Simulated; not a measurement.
# N2CH6, PBE: a self-consistent calculation at fixed positions

Program: an electronic-structure code (development build), plane waves with its own PAW datasets. The system is an isolated atom, molecule or cluster in a periodic box.

## Input

Lengths are in Å, energies in eV and positions fractional. Keys for the starting density, mixing and convergence are left out.

```yaml
crystal:
  lattice:
    - [11.245495, 0.0, 0.0]
    - [0.0, 11.687095, 0.0]
    - [0.0, 0.0, 11.294114]
  atoms:
    - { symbol: "N", position: [0.469505081, 0.427364452, 0.565392759] }
    - { symbol: C, position: [0.47281253, 0.538183034, 0.524798306] }
    - { symbol: "N", position: [0.604114117, 0.547235145, 0.468941073] }
    - { symbol: H, position: [0.440802264, 0.367100759, 0.494931416] }
    - { symbol: H, position: [0.381516448, 0.421952422, 0.620125905] }
    - { symbol: H, position: [0.407602923, 0.563751108, 0.462879264] }
    - { symbol: H, position: [0.461170413, 0.591680449, 0.605227552] }
    - { symbol: H, position: [0.582686173, 0.562772526, 0.379874095] }
    - { symbol: H, position: [0.618483552, 0.632899241, 0.493535215] }
kpoints:
  mp_grid: { grid: [1, 1, 1], shift: [0.0, 0.0, 0.0] }
magnetization:
  spin_polarized: false
scf:
  occupations: { method: fixed }
  lower_state_search: "off"
hamiltonian:
  pseudopotentials: { kind: paw }
  xc: pbe
basis:
  ecutwfc: 420
```

## Result

- Free energy: -1114.2957 eV per cell, -123.8106 eV per atom (its zero depends on the PAW datasets)
- Valence electrons: 20
- k-points at the start of the run: 1
- Spin: not polarised

Electrons near each atom are the smooth valence density's integral over a sphere (radii in Å: N 1.02, C 1.06, H 0.66). The spheres may overlap, only waves up to 11 Å⁻¹ are summed, and the values aren't ionic charges.

| Atom | Electrons |
|---|---|
| N 1 | 5.35 |
| C 2 | 4.80 |
| N 3 | 5.23 |
| H 4 | 0.82 |
| H 5 | 0.75 |
| H 6 | 0.94 |
| H 7 | 0.87 |
| H 8 | 0.92 |
| H 9 | 0.92 |

Long-wave Fourier components of the smooth valence density, as its integral over the cell times exp(-iG·r), in electrons:

| h k l | d, Å | Re | Im |
|---|---|---|---|
| 0 1 0 | 11.687 | -17.6 | 0.89 |
| 0 0 1 | 11.294 | -18.1 | 1.98 |
| 1 0 0 | 11.245 | -17.3 | 0.98 |
| 0 1 1 | 8.121 | 17.2 | -2.58 |
| 0 1 -1 | 8.121 | 14.6 | 0.71 |
| 1 1 0 | 8.103 | 13.3 | -1.42 |
| 1 -1 0 | 8.103 | 17.0 | -0.49 |
| 1 0 1 | 7.969 | 17.3 | -3.09 |
| 1 0 -1 | 7.969 | 13.9 | 0.97 |
| 1 1 1 | 6.584 | -14.7 | 3.26 |
| 1 1 -1 | 6.584 | -9.42 | -0.20 |
| 1 -1 1 | 6.584 | -15.8 | 2.19 |
| 1 -1 -1 | 6.584 | -15.0 | -1.19 |
| 0 2 0 | 5.843 | 11.6 | -1.73 |

This state isn't known to be the ground state.
